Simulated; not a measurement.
# V, PBE: a self-consistent calculation at fixed positions

Program: an electronic-structure code (development build), plane waves with its own PAW datasets. The cell matches entry 1534881 of the Crystallography Open Database, at 0.993 times its volume per atom.

## Input

Lengths are in Å, energies in eV and positions fractional. Keys for the starting density, mixing and convergence are left out.

```yaml
crystal:
  lattice:
    - [0.0, 1.890604, 1.890604]
    - [1.890604, 0.0, 1.890604]
    - [1.890604, 1.890604, 0.0]
  atoms:
    - { symbol: V, position: [0.0, 0.0, 0.0] }
kpoints:
  mp_grid: { grid: [8, 8, 8], shift: [0.0, 0.0, 0.0] }
magnetization:
  spin_polarized: false
scf:
  occupations: { method: fermi_dirac }
  lower_state_search: "off"
hamiltonian:
  pseudopotentials: { kind: paw }
  xc: pbe
basis:
  ecutwfc: 420
```

## Result

- Free energy: -2912.1818 eV per cell, -2912.1818 eV per atom (its zero depends on the PAW datasets)
- Energy extrapolated to zero smearing: -2912.1508 eV per cell
- Valence electrons: 13
- k-points at the start of the run: 29
- Spin: not polarised

Electrons near each atom are the smooth valence density's integral over a sphere (radii in Å: V 1.40). The spheres may overlap, only waves up to 11 Å⁻¹ are summed, and the values aren't ionic charges.

| Atom | Electrons |
|---|---|
| V 1 | 12.50 |

Long-wave Fourier components of the smooth valence density, as its integral over the cell times exp(-iG·r), in electrons:

| h k l | d, Å | Re | Im |
|---|---|---|---|
| 0 0 1 | 2.183 | 6.24 | 0.00 |
| 0 1 0 | 2.183 | 6.24 | 0.00 |
| 1 0 0 | 2.183 | 6.24 | 0.00 |
| 1 1 1 | 2.183 | 6.24 | 0.00 |
| 0 1 1 | 1.891 | 5.27 | 0.00 |
| 1 0 1 | 1.891 | 5.27 | 0.00 |
| 1 1 0 | 1.891 | 5.27 | 0.00 |
| 0 1 -1 | 1.337 | 3.00 | 0.00 |
| 1 0 -1 | 1.337 | 3.00 | 0.00 |
| 1 1 2 | 1.337 | 3.00 | 0.00 |
| 1 2 1 | 1.337 | 3.00 | 0.00 |
| 1 -1 0 | 1.337 | 3.00 | 0.00 |
| 2 1 1 | 1.337 | 3.00 | 0.00 |
| 0 1 2 | 1.140 | 1.90 | 0.00 |

This state isn't known to be the ground state.
